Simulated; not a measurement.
# Co2Nb2Br8, r2SCAN with spin-orbit coupling: a self-consistent calculation at fixed positions

Program: an electronic-structure code (development build), plane waves with its own PAW datasets. The cell is a known structure type with other elements put in, at an estimated volume. It was generated, and needn't be a real material.

## Input

Lengths are in Å, energies in eV and positions fractional. Keys for the starting density, mixing and convergence are left out.

```yaml
crystal:
  lattice:
    - [0.0, 5.254228, 0.0]
    - [8.499404, -2.627114, 0.0]
    - [2.759598, 0.0, -8.69937]
  atoms:
    - { symbol: Co, position: [0.1947, 0.3894, 0.1998] }
    - { symbol: Co, position: [0.8053, 0.6106, 0.8002] }
    - { symbol: Nb, position: [0.1026, 0.2052, 0.7678] }
    - { symbol: Nb, position: [0.8974, 0.7948, 0.2322] }
    - { symbol: Br, position: [0.263, 0.526, 0.857] }
    - { symbol: Br, position: [0.737, 0.474, 0.143] }
    - { symbol: Br, position: [0.36, 0.72, 0.202] }
    - { symbol: Br, position: [0.64, 0.28, 0.798] }
    - { symbol: Br, position: [0.059, 0.118, 0.133] }
    - { symbol: Br, position: [0.941, 0.882, 0.867] }
    - { symbol: Br, position: [0.137, 0.274, 0.488] }
    - { symbol: Br, position: [0.863, 0.726, 0.512] }
kpoints:
  mp_grid: { grid: [4, 3, 2], shift: [0.5, 0.0, 0.0] }
magnetization:
  noncollinear: true
  spin_orbit: true
scf:
  occupations: { method: gaussian, width: 0.0258 }
hamiltonian:
  pseudopotentials: { kind: paw_fr }
  xc: r2scan
basis:
  ecutwfc: 500
```

## Result

- Free energy: -41693.1382 eV per cell, -3474.4282 eV per atom (its zero depends on the PAW datasets)
- Energy extrapolated to zero smearing: -41693.1332 eV per cell
- Valence electrons: 116
- k-points at the start of the run: 12
- Spin: spinor wavefunctions, with every site's spin moment under 0.01 μB

Electrons near each atom are the smooth valence density's integral over a sphere (radii in Å: Co 1.39, Nb 1.40, Br 1.40). The spheres may overlap, only waves up to 11 Å⁻¹ are summed, and the values aren't ionic charges.

| Atom | Electrons |
|---|---|
| Co 1 | 16.08 |
| Co 2 | 16.08 |
| Nb 3 | 11.07 |
| Nb 4 | 11.07 |
| Br 5 | 6.04 |
| Br 6 | 6.04 |
| Br 7 | 6.12 |
| Br 8 | 6.12 |
| Br 9 | 6.13 |
| Br 10 | 6.13 |
| Br 11 | 6.18 |
| Br 12 | 6.18 |

Long-wave Fourier components of the smooth valence density, as its integral over the cell times exp(-iG·r), in electrons:

| h k l | d, Å | Re | Im |
|---|---|---|---|
| 0 0 1 | 8.699 | 20.1 | 0.00 |
| 0 1 0 | 8.102 | -25.6 | 0.00 |
| 0 1 1 | 7.094 | -2.44 | 0.00 |
| 0 1 -1 | 5.197 | -9.91 | 0.00 |
| 1 0 0 | 4.998 | 34.5 | 0.00 |
| 1 -1 0 | 4.998 | 34.5 | 0.00 |
| 1 0 1 | 4.520 | -15.5 | 0.00 |
| 1 -1 -1 | 4.520 | -15.5 | 0.00 |
| 0 1 2 | 4.431 | 6.13 | 0.00 |
| 0 0 2 | 4.350 | -42.5 | 0.00 |
| 0 2 1 | 4.189 | 40.6 | 0.00 |
| 1 0 -1 | 4.169 | 19.6 | 0.00 |
| 1 -1 1 | 4.169 | 19.6 | 0.00 |
| 0 2 0 | 4.051 | -16.8 | 0.00 |

A later search on this cell and these settings reached a state 423 meV per atom lower, so the state above isn't the ground state.
